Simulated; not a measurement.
# Tl3Fe3Gd3, PBE: a self-consistent calculation at fixed positions

Program: an electronic-structure code (development build), plane waves with its own PAW datasets. The cell is a known structure type with other elements put in, then strained and with its atoms displaced. It was generated, and needn't be a real material.

## Input

Lengths are in Å, energies in eV and positions fractional. Keys for the starting density, mixing and convergence are left out.

```yaml
crystal:
  lattice:
    - [3.927935, 6.903748, -0.048786]
    - [-3.839937, 6.852943, -0.001389]
    - [-0.023235, -0.014201, 3.81301]
  atoms:
    - { symbol: Tl, position: [0.227816, 0.758254, 0.989516] }
    - { symbol: Tl, position: [0.738527, 0.012275, 0.051105] }
    - { symbol: Tl, position: [0.008189, 0.274435, 0.011405] }
    - { symbol: Fe, position: [0.973101, 0.007057, 0.464559] }
    - { symbol: Fe, position: [0.319384, 0.324944, 0.016811] }
    - { symbol: Fe, position: [0.683823, 0.621687, 0.98683] }
    - { symbol: Gd, position: [0.610734, 0.415612, 0.509032] }
    - { symbol: Gd, position: [0.418328, 0.009213, 0.524052] }
    - { symbol: Gd, position: [0.007746, 0.564105, 0.440609] }
kpoints:
  mp_grid: { grid: [3, 3, 5], shift: [0.0, 0.5, 0.5] }
magnetization:
  spin_polarized: false
scf:
  occupations: { method: fermi_dirac }
  lower_state_search: "off"
hamiltonian:
  pseudopotentials: { kind: paw }
  xc: pbe
basis:
  ecutwfc: 420
```

## Result

- Free energy: -75747.1252 eV per cell, -8416.3472 eV per atom (its zero depends on the PAW datasets)
- Energy extrapolated to zero smearing: -75745.8359 eV per cell
- Valence electrons: 141
- k-points at the start of the run: 23
- Spin: not polarised

Electrons near each atom are the smooth valence density's integral over a sphere (radii in Å: Tl 1.40, Fe 1.40, Gd 1.40). The spheres may overlap, only waves up to 11 Å⁻¹ are summed, and the values aren't ionic charges.

| Atom | Electrons |
|---|---|
| Tl 1 | 11.36 |
| Tl 2 | 11.47 |
| Tl 3 | 11.53 |
| Fe 4 | 15.58 |
| Fe 5 | 15.48 |
| Fe 6 | 15.50 |
| Gd 7 | 15.89 |
| Gd 8 | 15.83 |
| Gd 9 | 15.94 |

Long-wave Fourier components of the smooth valence density, as its integral over the cell times exp(-iG·r), in electrons:

| h k l | d, Å | Re | Im |
|---|---|---|---|
| 1 1 0 | 6.878 | -3.37 | -1.87 |
| 1 0 0 | 6.801 | 4.30 | 3.75 |
| 0 1 0 | 6.726 | -4.97 | -7.12 |
| 2 1 0 | 3.971 | 17.0 | 16.4 |
| 1 2 0 | 3.926 | 14.4 | 11.0 |
| 1 -1 0 | 3.884 | 8.67 | -9.27 |
| 0 0 1 | 3.813 | 1.87 | -7.95 |
| 2 2 0 | 3.439 | 17.7 | -0.20 |
| 2 0 0 | 3.400 | 7.46 | -2.34 |
| 0 2 0 | 3.363 | 23.1 | -1.06 |
| 1 0 -1 | 3.346 | -6.99 | 5.19 |
| 1 1 -1 | 3.345 | -15.6 | -1.94 |
| 0 1 1 | 3.327 | -12.3 | -0.22 |
| 1 1 1 | 3.324 | -1.95 | 0.52 |

This state isn't known to be the ground state.
